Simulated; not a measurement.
# InAg2, a composed functional: a self-consistent calculation at fixed positions

Program: an electronic-structure code (development build), plane waves with its own PAW datasets. The cell is a crystal's, with a point defect. It was generated, and needn't be a real material.

## Input

Lengths are in Å, energies in eV and positions fractional. Keys for the starting density, mixing and convergence are left out.

```yaml
crystal:
  lattice:
    - [-0.147387, 3.450383, 3.464188]
    - [3.369461, -0.05264, 3.369441]
    - [3.328212, 3.314387, -0.011391]
  atoms:
    - { symbol: In, position: [0.925842, 0.058606, 0.045095] }
    - { symbol: Ag, position: [0.242785, 0.175661, 0.282145] }
    - { symbol: Ag, position: [0.761731, 0.748669, 0.817866] }
kpoints:
  mp_grid: { grid: [5, 5, 5], shift: [0.5, 0.5, 0.0] }
magnetization:
  spin_polarized: false
scf:
  occupations: { method: gaussian, width: 0.174 }
  lower_state_search: "off"
hamiltonian:
  pseudopotentials: { kind: paw }
  xc:
    exchange: { pbe: { weight: 1.0, kappa: 0.827, mu: 0.2369 } }
    correlation: pbesol
basis:
  ecutwfc: 420
```

## Result

- Free energy: -20847.8824 eV per cell, -6949.2941 eV per atom (its zero depends on the PAW datasets)
- Energy extrapolated to zero smearing: -20847.8749 eV per cell
- Valence electrons: 51
- k-points at the start of the run: 63
- Spin: not polarised

Electrons near each atom are the smooth valence density's integral over a sphere (radii in Å: In 1.40, Ag 1.40). The spheres may overlap, only waves up to 11 Å⁻¹ are summed, and the values aren't ionic charges.

| Atom | Electrons |
|---|---|
| In 1 | 11.47 |
| Ag 2 | 17.98 |
| Ag 3 | 17.99 |

Long-wave Fourier components of the smooth valence density, as the integral over the cell of the density times exp(-iG·r), in electrons:

| h k l | d, Å | Re | Im |
|---|---|---|---|
| 1 0 0 | 4.092 | 10.2 | 4.19 |
| 0 1 0 | 3.944 | 15.1 | -1.72 |
| 0 0 1 | 3.881 | 11.9 | -3.56 |
| 1 1 1 | 3.864 | -2.57 | -0.63 |
| 1 1 0 | 3.421 | -17.3 | -5.03 |
| 0 1 1 | 3.417 | -19.2 | -3.13 |
| 1 0 1 | 3.404 | -17.4 | 10.3 |
| 1 -1 0 | 2.481 | 24.7 | -0.65 |
| 1 0 -1 | 2.455 | 24.8 | 10.5 |
| 2 1 1 | 2.441 | 24.7 | -0.29 |
| 0 1 -1 | 2.385 | 23.4 | 10.3 |
| 1 2 1 | 2.382 | 21.5 | -0.68 |
| 1 1 2 | 2.349 | 21.5 | -9.61 |
| 1 -1 -1 | 2.114 | 7.22 | 4.94 |

This state isn't known to be the ground state.
